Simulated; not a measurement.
# Se2Rh2O6P, RPBE: a self-consistent calculation at fixed positions

Program: an electronic-structure code (development build), plane waves with its own PAW datasets. The cell is a crystal's, with a point defect. It was generated, and needn't be a real material.

## Input

Lengths are in Å, energies in eV and positions fractional. Keys for the starting density, mixing and convergence are left out.

```yaml
crystal:
  lattice:
    - [4.08162, -0.003507, -0.001187]
    - [-0.005788, 6.742455, 0.001865]
    - [-0.717647, 0.002378, 6.386245]
  atoms:
    - { symbol: Se, position: [0.570146, 0.210994, 0.32215] }
    - { symbol: Se, position: [0.461726, 0.743587, 0.638649] }
    - { symbol: Rh, position: [0.98919, 0.01793, 0.988203] }
    - { symbol: Rh, position: [0.966699, 0.50668, 0.966857] }
    - { symbol: O, position: [0.263507, 0.019362, 0.318266] }
    - { symbol: O, position: [0.721829, 0.544462, 0.693263] }
    - { symbol: O, position: [0.699256, 0.991294, 0.692067] }
    - { symbol: O, position: [0.291259, 0.420098, 0.261309] }
    - { symbol: O, position: [0.762414, 0.278364, 0.054572] }
    - { symbol: O, position: [0.290549, 0.763431, 0.936331] }
    - { symbol: P, position: [0.779398, 0.664582, 0.32465] }
kpoints:
  mp_grid: { grid: [5, 3, 3], shift: [0.0, 0.5, 0.5] }
magnetization:
  spin_polarized: false
scf:
  occupations: { method: fermi_dirac }
  lower_state_search: "off"
hamiltonian:
  pseudopotentials: { kind: paw }
  xc: rpbe
total_charge: -2
basis:
  ecutwfc: 420
```

## Result

- Free energy: -27915.2470 eV per cell, -2537.7497 eV per atom (its zero depends on the PAW datasets)
- Energy extrapolated to zero smearing: -27915.1187 eV per cell
- Valence electrons: 109
- k-points at the start of the run: 23
- Spin: not polarised

Electrons near each atom are the smooth valence density's integral over a sphere (radii in Å: Se 1.40, Rh 1.40, O 0.95, P 1.39). The spheres may overlap, only waves up to 11 Å⁻¹ are summed, and the values aren't ionic charges.

| Atom | Electrons |
|---|---|
| Se 1 | 15.67 |
| Se 2 | 15.69 |
| Rh 3 | 16.16 |
| Rh 4 | 16.61 |
| O 5 | 5.63 |
| O 6 | 5.79 |
| O 7 | 5.58 |
| O 8 | 5.62 |
| O 9 | 5.74 |
| O 10 | 5.56 |
| P 11 | 4.15 |

Long-wave Fourier components of the smooth valence density, as its integral over the cell times exp(-iG·r), in electrons:

| h k l | d, Å | Re | Im |
|---|---|---|---|
| 0 1 0 | 6.742 | 1.20 | 1.43 |
| 0 0 1 | 6.386 | 16.5 | -1.15 |
| 0 1 1 | 4.638 | -30.1 | -8.35 |
| 0 1 -1 | 4.635 | 24.9 | -2.27 |
| 1 0 0 | 4.056 | -2.43 | 8.69 |
| 1 0 -1 | 3.612 | 42.1 | -1.44 |
| 1 -1 0 | 3.478 | -13.0 | -0.51 |
| 1 1 0 | 3.473 | 8.33 | -6.15 |
| 0 2 0 | 3.371 | 7.22 | -8.49 |
| 1 0 1 | 3.262 | 27.6 | 3.50 |
| 0 0 2 | 3.193 | 4.11 | 4.12 |
| 1 -1 -1 | 3.186 | 13.5 | -0.71 |
| 1 1 -1 | 3.181 | -11.0 | -1.59 |
| 0 2 1 | 2.982 | 19.3 | 8.20 |

This state isn't known to be the ground state.
